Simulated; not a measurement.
# Be3F6, a composed functional: a self-consistent calculation at fixed positions

Program: an electronic-structure code (development build), plane waves with its own PAW datasets. The cell is strained, with displaced atoms. It was generated, and needn't be a real material.

## Input

Lengths are in Å, energies in eV and positions fractional. Keys for the starting density, mixing and convergence are left out.

```yaml
crystal:
  lattice:
    - [4.463596, -0.014575, 0.036117]
    - [-2.24442, 4.087109, 0.114593]
    - [0.039946, 0.169412, 5.275459]
  atoms:
    - { symbol: Be, position: [0.449531, 0.987973, 0.337782] }
    - { symbol: Be, position: [0.994772, 0.465489, 0.675194] }
    - { symbol: Be, position: [0.538862, 0.524619, 0.99746] }
    - { symbol: F, position: [0.40295, 0.249252, 0.210888] }
    - { symbol: F, position: [0.727721, 0.14008, 0.5676] }
    - { symbol: F, position: [0.827735, 0.578152, 0.876797] }
    - { symbol: F, position: [0.270505, 0.424936, 0.775582] }
    - { symbol: F, position: [0.147912, 0.744628, 0.457005] }
    - { symbol: F, position: [0.595456, 0.846543, 0.116175] }
kpoints:
  mp_grid: { grid: [3, 3, 2], shift: [0, 0, 0] }
magnetization:
  spin_polarized: false
scf:
  occupations: { method: fermi_dirac }
hamiltonian:
  pseudopotentials: { kind: paw }
  xc:
    exchange: pbe
    correlation: pbe
    exx: { coeff: 0.381, omega: 0.156 }
basis:
  ecutwfc: 420
```

## Result

The hybrid ran on the mesh above. Its free energy and density were then corrected to a 5×5×4 mesh, by adding the change that a PBE run showed between the two meshes.

- Free energy: -5139.9294 eV per cell, -571.1033 eV per atom (its zero depends on the PAW datasets)
- Valence electrons: 48
- k-points at the start of the run: 10
- Spin: not polarised

Electrons near each atom are the smooth valence density's integral over a sphere (radii in Å: Be 1.31, F 0.96). The spheres may overlap, only waves up to 11 Å⁻¹ are summed, and the values aren't ionic charges.

| Atom | Electrons |
|---|---|
| Be 1 | 6.38 |
| Be 2 | 6.40 |
| Be 3 | 6.96 |
| F 4 | 6.91 |
| F 5 | 6.85 |
| F 6 | 6.96 |
| F 7 | 6.91 |
| F 8 | 6.93 |
| F 9 | 6.85 |

Long-wave Fourier components of the smooth valence density, as its integral over the cell times exp(-iG·r), in electrons:

| h k l | d, Å | Re | Im |
|---|---|---|---|
| 0 0 1 | 5.267 | -0.05 | 1.35 |
| 0 1 0 | 4.073 | -4.41 | 0.42 |
| 1 -1 0 | 3.926 | -4.03 | -0.35 |
| 1 0 0 | 3.902 | -5.89 | 0.43 |
| 0 1 1 | 3.328 | -4.00 | -8.00 |
| 1 0 1 | 3.205 | -8.58 | 12.3 |
| 1 -1 -1 | 3.174 | 14.9 | 0.88 |
| 0 1 -1 | 3.126 | -7.31 | 12.2 |
| 1 -1 1 | 3.122 | 7.40 | -0.53 |
| 1 0 -1 | 3.070 | -3.16 | -4.51 |
| 0 0 2 | 2.633 | -0.93 | -1.92 |
| 1 -2 0 | 2.327 | -5.76 | 9.51 |
| 1 1 0 | 2.313 | -5.79 | 10.0 |
| 0 1 2 | 2.280 | 0.71 | -1.85 |

This state isn't known to be the ground state.
